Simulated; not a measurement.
# Si2ThOs2, HSE06: a self-consistent calculation at fixed positions

Program: an electronic-structure code (development build), plane waves with its own PAW datasets. The cell is strained, with displaced atoms. It was generated, and needn't be a real material.

## Input

Lengths are in Å, energies in eV and positions fractional. Keys for the starting density, mixing and convergence are left out.

```yaml
crystal:
  lattice:
    - [0.102435, 4.114031, -0.083846]
    - [4.378099, 0.102435, 0.002281]
    - [2.237597, 2.206394, -4.740318]
  atoms:
    - { symbol: Si, position: [0.386647, 0.383075, 0.237581] }
    - { symbol: Si, position: [0.661442, 0.57945, 0.76211] }
    - { symbol: Th, position: [0.012594, 0.980519, 0.99052] }
    - { symbol: Os, position: [0.674954, 0.267891, 0.475664], spin: 2.0 }
    - { symbol: Os, position: [0.336071, 0.666969, 0.564495], spin: 2.0 }
kpoints:
  mp_grid: { grid: [3, 3, 2], shift: [0, 0, 0] }
magnetization:
  spin_polarized: true
scf:
  occupations: { method: fermi_dirac, width: 0.0113 }
hamiltonian:
  pseudopotentials: { kind: paw }
  xc: hse06
basis:
  ecutwfc: 420
```

## Result

The hybrid ran on the mesh above. Its free energy and density were then corrected to a 5×5×4 mesh, by adding the change that a PBE run showed between the two meshes.

- Free energy: -37279.1520 eV per cell, -7455.8304 eV per atom (its zero depends on the PAW datasets)
- Valence electrons: 52
- k-points at the start of the run: 10
- Spin: collinear
- Total spin moment of the cell: about 0.1 μB

Electrons near each atom are the smooth valence density's integral over a sphere (radii in Å: Si 1.40, Th 1.40, Os 1.40). The spheres may overlap, only waves up to 11 Å⁻¹ are summed, and the values aren't ionic charges. The spin moments are the program's own, from other spheres that don't overlap.

| Atom | Electrons | Spin moment, μB |
|---|---|---|
| Si 1 | 4.41 | 0.00 |
| Si 2 | 4.70 | 0.00 |
| Th 3 | 8.62 | 0.01 |
| Os 4 | 15.63 | 0.01 |
| Os 5 | 15.70 | 0.01 |

Long-wave Fourier components of the smooth valence density, as its integral over the cell times exp(-iG·r), in electrons:

| h k l | d, Å | Re | Im |
|---|---|---|---|
| 0 0 1 | 4.697 | -16.3 | 3.51 |
| 0 1 0 | 3.969 | -4.33 | -1.12 |
| 0 1 1 | 3.961 | 4.21 | 0.85 |
| 1 0 1 | 3.822 | 18.6 | -2.22 |
| 1 0 0 | 3.708 | -7.51 | 0.27 |
| 1 1 1 | 3.069 | -10.4 | -0.42 |
| 1 -1 0 | 2.925 | -6.25 | 1.59 |
| 1 1 2 | 2.604 | 13.9 | -0.49 |
| 0 1 -1 | 2.549 | 11.2 | 3.02 |
| 0 1 2 | 2.543 | 6.87 | 0.53 |
| 1 0 2 | 2.541 | -9.41 | 3.74 |
| 1 1 0 | 2.536 | 17.1 | 2.57 |
| 1 -1 1 | 2.518 | 8.80 | -2.74 |
| 1 -1 -1 | 2.449 | 14.1 | -1.90 |

This state isn't known to be the ground state.
